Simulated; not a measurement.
# As2Zr2S2, r2SCAN: a self-consistent calculation at fixed positions

Program: an electronic-structure code (development build), plane waves with its own PAW datasets. The cell is a known structure type with other elements put in, then strained and with its atoms displaced. It was generated, and needn't be a real material.

## Input

Lengths are in Å, energies in eV and positions fractional. Keys for the starting density, mixing and convergence are left out.

```yaml
crystal:
  lattice:
    - [3.599702, 0.028567, -0.014251]
    - [0.028567, 3.596693, -0.01325]
    - [-0.031824, -0.029589, 8.024361]
  atoms:
    - { symbol: As, position: [0.970311, 0.985951, 0.979507] }
    - { symbol: As, position: [0.494816, 0.494605, 0.032335] }
    - { symbol: Zr, position: [0.970053, 0.495794, 0.256403] }
    - { symbol: Zr, position: [0.489014, 0.984244, 0.735725] }
    - { symbol: S, position: [0.997052, 0.503343, 0.60641] }
    - { symbol: S, position: [0.487601, 0.047756, 0.386052] }
kpoints:
  mp_grid: { grid: [5, 5, 3], shift: [0.0, 0.0, 0.0] }
magnetization:
  spin_polarized: false
scf:
  occupations: { method: fermi_dirac }
  lower_state_search: "off"
hamiltonian:
  pseudopotentials: { kind: paw }
  xc: r2scan
basis:
  ecutwfc: 500
```

## Result

- Free energy: -19937.2391 eV per cell, -3322.8732 eV per atom (its zero depends on the PAW datasets)
- Energy extrapolated to zero smearing: -19937.1987 eV per cell
- Valence electrons: 66
- k-points at the start of the run: 38
- Spin: not polarised

Electrons near each atom are the smooth valence density's integral over a sphere (radii in Å: As 1.40, Zr 1.40, S 1.32). The spheres may overlap, only waves up to 11 Å⁻¹ are summed, and the values aren't ionic charges.

| Atom | Electrons |
|---|---|
| As 1 | 14.53 |
| As 2 | 14.58 |
| Zr 3 | 10.17 |
| Zr 4 | 10.03 |
| S 5 | 5.45 |
| S 6 | 5.46 |

Long-wave Fourier components of the smooth valence density, as its integral over the cell times exp(-iG·r), in electrons:

| h k l | d, Å | Re | Im |
|---|---|---|---|
| 0 0 1 | 8.024 | 18.0 | -1.27 |
| 0 0 2 | 4.012 | 8.22 | -2.36 |
| 1 0 0 | 3.599 | -0.28 | 2.35 |
| 0 1 0 | 3.596 | -0.26 | 0.17 |
| 1 0 -1 | 3.294 | -0.99 | 7.22 |
| 0 1 -1 | 3.291 | 1.65 | -11.5 |
| 1 0 1 | 3.275 | 1.34 | -3.69 |
| 0 1 1 | 3.273 | -1.71 | 13.8 |
| 1 0 -2 | 2.690 | 0.99 | -2.22 |
| 0 1 -2 | 2.688 | -0.15 | -8.90 |
| 0 0 3 | 2.675 | 20.1 | -1.52 |
| 1 0 2 | 2.669 | 0.01 | 3.75 |
| 0 1 2 | 2.668 | 0.78 | 8.96 |
| 1 1 0 | 2.564 | 4.46 | 1.64 |

This state isn't known to be the ground state.
